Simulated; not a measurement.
# Mg4Tl4, a composed functional: a self-consistent calculation at fixed positions

Program: an electronic-structure code (development build), plane waves with its own PAW datasets. The cell is strained, with displaced atoms. It was generated, and needn't be a real material.

## Input

Lengths are in Å, energies in eV and positions fractional. Keys for the starting density, mixing and convergence are left out.

```yaml
crystal:
  lattice:
    - [6.956891, -0.051355, 0.112088]
    - [-0.051355, 7.31346, -0.017186]
    - [0.056044, -0.008593, 3.569798]
  atoms:
    - { symbol: Mg, position: [0.990098, 0.997704, 0.102347] }
    - { symbol: Mg, position: [0.004988, 0.51753, 0.079109] }
    - { symbol: Mg, position: [0.497764, 0.991247, 0.106166] }
    - { symbol: Mg, position: [0.508971, 0.467337, 0.023658] }
    - { symbol: Tl, position: [0.296152, 0.35526, 0.516761] }
    - { symbol: Tl, position: [0.225864, 0.766083, 0.454617] }
    - { symbol: Tl, position: [0.742875, 0.248438, 0.456424] }
    - { symbol: Tl, position: [0.802192, 0.703802, 0.532216] }
kpoints:
  mp_grid: { grid: [2, 2, 3], shift: [0, 0, 0] }
magnetization:
  spin_polarized: false
scf:
  occupations: { method: cold, width: 0.0404 }
hamiltonian:
  pseudopotentials: { kind: paw }
  xc:
    exchange: pbe
    correlation: pbe
    exx: { coeff: 0.3, omega: 0.175 }
basis:
  ecutwfc: 420
```

## Result

The hybrid ran on the mesh above. Its free energy and density were then corrected to a 3×3×5 mesh, by adding the change that a PBE run showed between the two meshes.

- Free energy: -53487.4221 eV per cell, -6685.9278 eV per atom (its zero depends on the PAW datasets)
- Valence electrons: 92
- k-points at the start of the run: 8
- Spin: not polarised

Electrons near each atom are the smooth valence density's integral over a sphere (radii in Å: Mg 1.40, Tl 1.40). The spheres may overlap, only waves up to 11 Å⁻¹ are summed, and the values aren't ionic charges.

| Atom | Electrons |
|---|---|
| Mg 1 | 8.86 |
| Mg 2 | 9.11 |
| Mg 3 | 8.79 |
| Mg 4 | 9.22 |
| Tl 5 | 11.55 |
| Tl 6 | 11.48 |
| Tl 7 | 11.44 |
| Tl 8 | 11.48 |

Long-wave Fourier components of the smooth valence density, as its integral over the cell times exp(-iG·r), in electrons:

| h k l | d, Å | Re | Im |
|---|---|---|---|
| 0 1 0 | 7.313 | -8.91 | 1.65 |
| 1 0 0 | 6.954 | 1.62 | 0.66 |
| 1 -1 0 | 5.076 | -2.52 | -7.24 |
| 1 1 0 | 5.004 | 4.23 | 12.2 |
| 0 2 0 | 3.656 | 4.17 | 7.51 |
| 0 0 1 | 3.568 | -5.76 | -16.1 |
| 2 0 0 | 3.477 | 1.19 | 6.05 |
| 1 -2 0 | 3.256 | -14.2 | 4.41 |
| 1 2 0 | 3.217 | 10.5 | -12.2 |
| 1 0 1 | 3.216 | -2.24 | -1.68 |
| 0 1 -1 | 3.213 | 4.09 | 4.02 |
| 0 1 1 | 3.201 | 3.57 | -6.92 |
| 2 -1 0 | 3.158 | 4.47 | -1.11 |
| 1 0 -1 | 3.135 | -1.07 | 2.77 |

This state isn't known to be the ground state.
